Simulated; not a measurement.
# NaK2H4, PBE: a self-consistent calculation at fixed positions

Program: an electronic-structure code (development build), plane waves with its own PAW datasets. The cell is a known structure type with other elements put in, then strained and with its atoms displaced. It was generated, and needn't be a real material.

## Input

Lengths are in Å, energies in eV and positions fractional. Keys for the starting density, mixing and convergence are left out.

```yaml
crystal:
  lattice:
    - [-0.030177, 3.979021, -0.036941]
    - [4.049634, -0.030177, -0.068401]
    - [2.124903, 2.036623, -6.865134]
  atoms:
    - { symbol: Na, position: [0.980511, 0.012684, 0.002965] }
    - { symbol: K, position: [0.371094, 0.341784, 0.30791] }
    - { symbol: K, position: [0.639937, 0.625003, 0.711419] }
    - { symbol: H, position: [0.108701, 0.165949, 0.676509] }
    - { symbol: H, position: [0.883064, 0.857573, 0.272279] }
    - { symbol: H, position: [0.464081, 0.031806, 0.995183] }
    - { symbol: H, position: [0.973665, 0.480346, 0.00827] }
kpoints:
  mp_grid: { grid: [5, 5, 3], shift: [0.5, 0.5, 0.5] }
magnetization:
  spin_polarized: false
scf:
  occupations: { method: fermi_dirac }
  lower_state_search: "off"
hamiltonian:
  pseudopotentials: { kind: paw }
  xc: pbe
basis:
  ecutwfc: 420
```

## Result

- Free energy: -4623.8247 eV per cell, -660.5464 eV per atom (its zero depends on the PAW datasets)
- Energy extrapolated to zero smearing: -4623.7719 eV per cell
- Valence electrons: 31
- k-points at the start of the run: 38
- Spin: not polarised

Electrons near each atom are the smooth valence density's integral over a sphere (radii in Å: Na 1.40, K 1.40, H 0.66). The spheres may overlap, only waves up to 11 Å⁻¹ are summed, and the values aren't ionic charges.

| Atom | Electrons |
|---|---|
| Na 1 | 8.65 |
| K 2 | 7.86 |
| K 3 | 7.85 |
| H 4 | 0.61 |
| H 5 | 0.60 |
| H 6 | 0.60 |
| H 7 | 0.60 |

Long-wave Fourier components of the smooth valence density, as its integral over the cell times exp(-iG·r), in electrons:

| h k l | d, Å | Re | Im |
|---|---|---|---|
| 0 0 1 | 6.809 | 5.13 | 0.02 |
| 0 1 1 | 3.916 | 1.64 | -1.10 |
| 0 1 0 | 3.844 | 0.67 | -1.77 |
| 1 0 1 | 3.838 | 1.74 | 1.39 |
| 1 0 0 | 3.799 | 0.62 | 1.15 |
| 0 0 2 | 3.404 | -1.88 | 0.36 |
| 0 1 2 | 3.073 | 15.1 | -1.44 |
| 1 0 2 | 3.020 | 15.0 | -1.66 |
| 0 1 -1 | 2.971 | 14.3 | 1.15 |
| 1 0 -1 | 2.964 | 14.3 | 1.36 |
| 1 -1 0 | 2.859 | 16.1 | -0.22 |
| 1 1 1 | 2.816 | 16.0 | 0.22 |
| 1 -1 -1 | 2.646 | 2.48 | 1.22 |
| 1 1 2 | 2.636 | 0.48 | -0.11 |

This state isn't known to be the ground state.
